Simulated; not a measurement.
# Sn4Yb4Ni8, PBE: a self-consistent calculation at fixed positions

Program: an electronic-structure code (development build), plane waves with its own PAW datasets. The cell is disordered. It was generated, and needn't be a real material.

## Input

Lengths are in Å, energies in eV and positions fractional. Keys for the starting density, mixing and convergence are left out.

```yaml
crystal:
  lattice:
    - [6.783286, -0.528061, 0.905464]
    - [-0.986026, 6.259509, 1.296652]
    - [0.668382, -0.896264, 6.425077]
  atoms:
    - { symbol: Sn, position: [0.107003, 0.878114, 0.028582] }
    - { symbol: Sn, position: [0.261001, 0.61535, 0.194719] }
    - { symbol: Sn, position: [0.707177, 0.536045, 0.832054] }
    - { symbol: Sn, position: [0.194588, 0.48852, 0.661607] }
    - { symbol: Yb, position: [0.891878, 0.324229, 0.08506] }
    - { symbol: Yb, position: [0.591812, 0.441339, 0.464042] }
    - { symbol: Yb, position: [0.696021, 0.846658, 0.106499] }
    - { symbol: Yb, position: [0.355088, 0.009209, 0.388714] }
    - { symbol: Ni, position: [0.302377, 0.168248, 0.765479] }
    - { symbol: Ni, position: [0.99439, 0.811699, 0.646899] }
    - { symbol: Ni, position: [0.827942, 0.120008, 0.683985] }
    - { symbol: Ni, position: [0.55464, 0.167172, 0.952816] }
    - { symbol: Ni, position: [0.435737, 0.829608, 0.858815] }
    - { symbol: Ni, position: [0.644807, 0.854738, 0.526578] }
    - { symbol: Ni, position: [0.974882, 0.0284, 0.350196] }
    - { symbol: Ni, position: [0.251749, 0.256465, 0.112009] }
kpoints:
  mp_grid: { grid: [3, 3, 3], shift: [0.5, 0.0, 0.5] }
magnetization:
  spin_polarized: false
scf:
  occupations: { method: fermi_dirac }
  lower_state_search: "off"
hamiltonian:
  pseudopotentials: { kind: paw }
  xc: pbe
basis:
  ecutwfc: 420
```

## Result

- Free energy: -125990.3699 eV per cell, -7874.3981 eV per atom (its zero depends on the PAW datasets)
- Energy extrapolated to zero smearing: -125990.0446 eV per cell
- Valence electrons: 296
- k-points at the start of the run: 14
- Spin: not polarised

Electrons near each atom are the smooth valence density's integral over a sphere (radii in Å: Sn 1.40, Yb 1.40, Ni 1.38). The spheres may overlap, only waves up to 11 Å⁻¹ are summed, and the values aren't ionic charges.

| Atom | Electrons |
|---|---|
| Sn 1 | 12.82 |
| Sn 2 | 12.66 |
| Sn 3 | 12.58 |
| Sn 4 | 12.35 |
| Yb 5 | 22.31 |
| Yb 6 | 22.28 |
| Yb 7 | 22.44 |
| Yb 8 | 22.35 |
| Ni 9 | 17.94 |
| Ni 10 | 17.72 |
| Ni 11 | 17.60 |
| Ni 12 | 18.07 |
| Ni 13 | 18.02 |
| Ni 14 | 17.81 |
| Ni 15 | 18.00 |
| Ni 16 | 18.03 |

Long-wave Fourier components of the smooth valence density, as its integral over the cell times exp(-iG·r), in electrons:

| h k l | d, Å | Re | Im |
|---|---|---|---|
| 1 0 0 | 6.501 | -18.2 | 7.05 |
| 0 1 0 | 6.306 | 49.3 | -9.18 |
| 0 0 1 | 6.295 | 11.4 | 5.84 |
| 1 0 1 | 5.246 | -4.48 | -12.7 |
| 1 -1 0 | 5.116 | 14.4 | 0.10 |
| 0 1 1 | 4.701 | -8.93 | -18.9 |
| 0 1 -1 | 4.244 | -0.96 | -13.9 |
| 1 -1 1 | 4.225 | -14.6 | 1.53 |
| 1 1 0 | 4.103 | -9.45 | -7.92 |
| 1 0 -1 | 4.034 | 7.94 | 2.66 |
| 1 1 1 | 3.865 | -38.0 | -11.6 |
| 1 -1 -1 | 3.756 | -37.2 | 18.0 |
| 2 0 0 | 3.251 | -16.3 | 3.20 |
| 2 0 1 | 3.248 | -19.4 | 10.4 |

This state isn't known to be the ground state.
